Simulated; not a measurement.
# F6PtCs2, a composed functional: a self-consistent calculation at fixed positions

Program: an electronic-structure code (development build), plane waves with its own PAW datasets. The cell is a known structure type with other elements put in, at an estimated volume. It was generated, and needn't be a real material.

## Input

Lengths are in Å, energies in eV and positions fractional. Keys for the starting density, mixing and convergence are left out.

```yaml
crystal:
  lattice:
    - [5.931443, 0.0, 0.0]
    - [-2.965721, 5.136784, 0.0]
    - [0.0, 0.0, 4.778107]
  atoms:
    - { symbol: F, position: [0.15, 0.85, 0.25] }
    - { symbol: F, position: [0.15, 0.3, 0.25] }
    - { symbol: F, position: [0.7, 0.85, 0.25] }
    - { symbol: F, position: [0.85, 0.15, 0.75] }
    - { symbol: F, position: [0.3, 0.15, 0.75] }
    - { symbol: F, position: [0.85, 0.7, 0.75] }
    - { symbol: Pt, position: [0.0, 0.0, 0.0] }
    - { symbol: Cs, position: [0.3333, 0.6667, 0.74] }
    - { symbol: Cs, position: [0.6667, 0.3333, 0.26] }
kpoints:
  mp_grid: { grid: [4, 4, 4], shift: [0.0, 0.0, 0.5] }
magnetization:
  spin_polarized: false
scf:
  occupations: { method: fermi_dirac }
  lower_state_search: "off"
hamiltonian:
  pseudopotentials: { kind: paw }
  xc: { exchange: { rpw86: 0.33, rpbe: 0.67 }, correlation: pbe }
basis:
  ecutwfc: 420
```

## Result

- Free energy: -28822.5484 eV per cell, -3202.5054 eV per atom (its zero depends on the PAW datasets)
- Energy extrapolated to zero smearing: -28822.5484 eV per cell
- Valence electrons: 78
- k-points at the start of the run: 20
- Spin: not polarised

Electrons near each atom are the smooth valence density's integral over a sphere (radii in Å: F 0.96, Pt 1.40, Cs 1.40). The spheres may overlap, only waves up to 11 Å⁻¹ are summed, and the values aren't ionic charges.

| Atom | Electrons |
|---|---|
| F 1 | 6.72 |
| F 2 | 6.72 |
| F 3 | 6.72 |
| F 4 | 6.72 |
| F 5 | 6.72 |
| F 6 | 6.72 |
| Pt 7 | 17.58 |
| Cs 8 | 6.74 |
| Cs 9 | 6.74 |

Long-wave Fourier components of the smooth valence density, as its integral over the cell times exp(-iG·r), in electrons:

| h k l | d, Å | Re | Im |
|---|---|---|---|
| 0 1 0 | 5.137 | 19.9 | 0.00 |
| 1 0 0 | 5.137 | 19.9 | 0.00 |
| 1 -1 0 | 5.137 | 19.9 | 0.00 |
| 0 0 1 | 4.778 | 13.4 | 0.00 |
| 0 1 1 | 3.499 | 13.1 | 0.00 |
| 0 1 -1 | 3.499 | 11.1 | 0.00 |
| 1 0 1 | 3.499 | 11.1 | 0.00 |
| 1 0 -1 | 3.499 | 13.1 | 0.00 |
| 1 -1 1 | 3.499 | 13.1 | 0.00 |
| 1 -1 -1 | 3.499 | 11.1 | 0.00 |
| 1 1 0 | 2.966 | 6.47 | 0.00 |
| 1 -2 0 | 2.966 | 6.47 | 0.00 |
| 2 -1 0 | 2.966 | 6.47 | 0.00 |
| 0 2 0 | 2.568 | -7.21 | 0.00 |

This state isn't known to be the ground state.
